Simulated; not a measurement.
# IrInSr2O6, PBE +U with spin-orbit coupling: a self-consistent calculation at fixed positions

Program: an electronic-structure code (development build), plane waves with its own PAW datasets. The cell is a known structure type with other elements put in, at an estimated volume. It was generated, and needn't be a real material.

## Input

Lengths are in Å, energies in eV and positions fractional. Keys for the starting density, mixing and convergence are left out.

```yaml
crystal:
  lattice:
    - [0.0, 4.09470453, 4.09470453]
    - [4.09470453, 0.0, 4.09470453]
    - [4.09470453, 4.09470453, 0.0]
  atoms:
    - { symbol: Ir, position: [0.0, 0.0, 0.0] }
    - { symbol: In, position: [0.5, 0.5, 0.5] }
    - { symbol: Sr, position: [0.25, 0.25, 0.25] }
    - { symbol: Sr, position: [0.75, 0.75, 0.75] }
    - { symbol: O, position: [0.763755295, 0.236244705, 0.236244705] }
    - { symbol: O, position: [0.236244705, 0.763755295, 0.763755295] }
    - { symbol: O, position: [0.236244705, 0.763755295, 0.236244705] }
    - { symbol: O, position: [0.763755295, 0.236244705, 0.763755295] }
    - { symbol: O, position: [0.236244705, 0.236244705, 0.763755295] }
    - { symbol: O, position: [0.763755295, 0.763755295, 0.236244705] }
kpoints:
  mp_grid: { grid: [4, 4, 4], shift: [0.0, 0.0, 0.0] }
magnetization:
  noncollinear: true
  spin_orbit: true
scf:
  occupations: { method: fermi_dirac }
hamiltonian:
  pseudopotentials: { kind: paw_fr }
  xc: pbe
  hubbard:
    projectors: all-electron-ortho-atomic
    sites: [{ species: Ir, l: d, u: 3.04, j: 0.52 }]
    double_counting: amf
basis:
  ecutwfc: 420
```

## Result

- Free energy: -28065.0620 eV per cell, -2806.5062 eV per atom (its zero depends on the PAW datasets)
- Energy extrapolated to zero smearing: -28065.0511 eV per cell
- Valence electrons: 86
- k-points at the start of the run: 8
- Spin: spinor wavefunctions, with every site's spin moment under 0.01 μB

Electrons near each atom are the smooth valence density's integral over a sphere (radii in Å: Ir 1.40, In 1.40, Sr 1.40, O 0.95). The spheres may overlap, only waves up to 11 Å⁻¹ are summed, and the values aren't ionic charges.

| Atom | Electrons |
|---|---|
| Ir 1 | 16.81 |
| In 2 | 11.64 |
| Sr 3 | 7.97 |
| Sr 4 | 7.97 |
| O 5 | 5.72 |
| O 6 | 5.72 |
| O 7 | 5.72 |
| O 8 | 5.72 |
| O 9 | 5.72 |
| O 10 | 5.72 |

Eigenvalues of the Hubbard occupation matrices (spin and orbital together):

- Ir 1 5d: 0.46 0.46 0.46 0.46 0.46 0.46 0.98 0.98 0.98 0.98

Long-wave Fourier components of the smooth valence density, as the integral over the cell of the density times exp(-iG·r), in electrons:

| h k l | d, Å | Re | Im |
|---|---|---|---|
| 0 0 1 | 4.728 | 5.99 | 0.00 |
| 0 1 0 | 4.728 | 5.99 | 0.00 |
| 1 0 0 | 4.728 | 5.99 | 0.00 |
| 1 1 1 | 4.728 | 5.99 | 0.00 |
| 0 1 1 | 4.095 | 19.6 | 0.00 |
| 1 0 1 | 4.095 | 19.6 | 0.00 |
| 1 1 0 | 4.095 | 19.6 | 0.00 |
| 0 1 -1 | 2.895 | 16.8 | 0.00 |
| 1 0 -1 | 2.895 | 16.8 | 0.00 |
| 1 1 2 | 2.895 | 16.8 | 0.00 |
| 1 2 1 | 2.895 | 16.8 | 0.00 |
| 1 -1 0 | 2.895 | 16.8 | 0.00 |
| 2 1 1 | 2.895 | 16.8 | 0.00 |
| 0 1 2 | 2.469 | 0.91 | 0.00 |

This state isn't known to be the ground state.
